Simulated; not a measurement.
# Cl2Pd, a composed functional: a self-consistent calculation at fixed positions

Program: an electronic-structure code (development build), plane waves with its own PAW datasets. The cell is a known structure type with other elements put in, at an estimated volume. It was generated, and needn't be a real material.

## Input

Lengths are in Å, energies in eV and positions fractional. Keys for the starting density, mixing and convergence are left out.

```yaml
crystal:
  lattice:
    - [0.0, 3.343584, 0.0]
    - [3.470234, -1.671792, 0.0]
    - [0.0261, 1.671792, -5.818869]
  atoms:
    - { symbol: Cl, position: [0.5, 0.75, 0.75] }
    - { symbol: Cl, position: [0.5, 0.25, 0.25] }
    - { symbol: Pd, position: [0.0, 0.0, 0.0], spin: 1.0 }
kpoints:
  mp_grid: { grid: [4, 3, 2], shift: [0, 0, 0] }
magnetization:
  spin_polarized: true
scf:
  occupations: { method: methfessel_paxton, width: 0.0456 }
hamiltonian:
  pseudopotentials: { kind: paw }
  xc:
    exchange: pbe
    correlation: pbe
    exx: { coeff: 0.363, omega: 0.294 }
basis:
  ecutwfc: 420
```

## Result

The hybrid ran on the mesh above. Its free energy and density were then corrected to a 6×5×3 mesh, by adding the change that a PBE run showed between the two meshes.

- Free energy: -9138.8999 eV per cell, -3046.3000 eV per atom (its zero depends on the PAW datasets)
- Valence electrons: 32
- k-points at the start of the run: 14
- Spin: collinear, with every site's spin moment under 0.01 μB

Electrons near each atom are the smooth valence density's integral over a sphere (radii in Å: Cl 1.28, Pd 1.40). The spheres may overlap, only waves up to 11 Å⁻¹ are summed, and the values aren't ionic charges.

| Atom | Electrons |
|---|---|
| Cl 1 | 6.24 |
| Cl 2 | 6.24 |
| Pd 3 | 17.20 |

Long-wave Fourier components of the smooth valence density, as its integral over the cell times exp(-iG·r), in electrons:

| h k l | d, Å | Re | Im |
|---|---|---|---|
| 0 0 1 | 5.819 | 15.8 | 0.00 |
| 0 1 0 | 3.470 | 12.8 | 0.00 |
| 0 1 1 | 2.986 | 4.65 | 0.00 |
| 0 1 -1 | 2.975 | 18.1 | 0.00 |
| 1 0 1 | 2.917 | 11.4 | 0.00 |
| 1 -1 0 | 2.917 | 11.4 | 0.00 |
| 1 0 0 | 2.915 | 4.65 | 0.00 |
| 1 -1 1 | 2.915 | 4.66 | 0.00 |
| 0 0 2 | 2.909 | 4.70 | 0.00 |
| 1 0 2 | 2.381 | 14.0 | 0.00 |
| 1 -1 -1 | 2.381 | 14.0 | 0.00 |
| 1 0 -1 | 2.377 | 9.29 | 0.00 |
| 1 -1 2 | 2.377 | 9.29 | 0.00 |
| 0 1 2 | 2.235 | 8.67 | 0.00 |

This state isn't known to be the ground state.
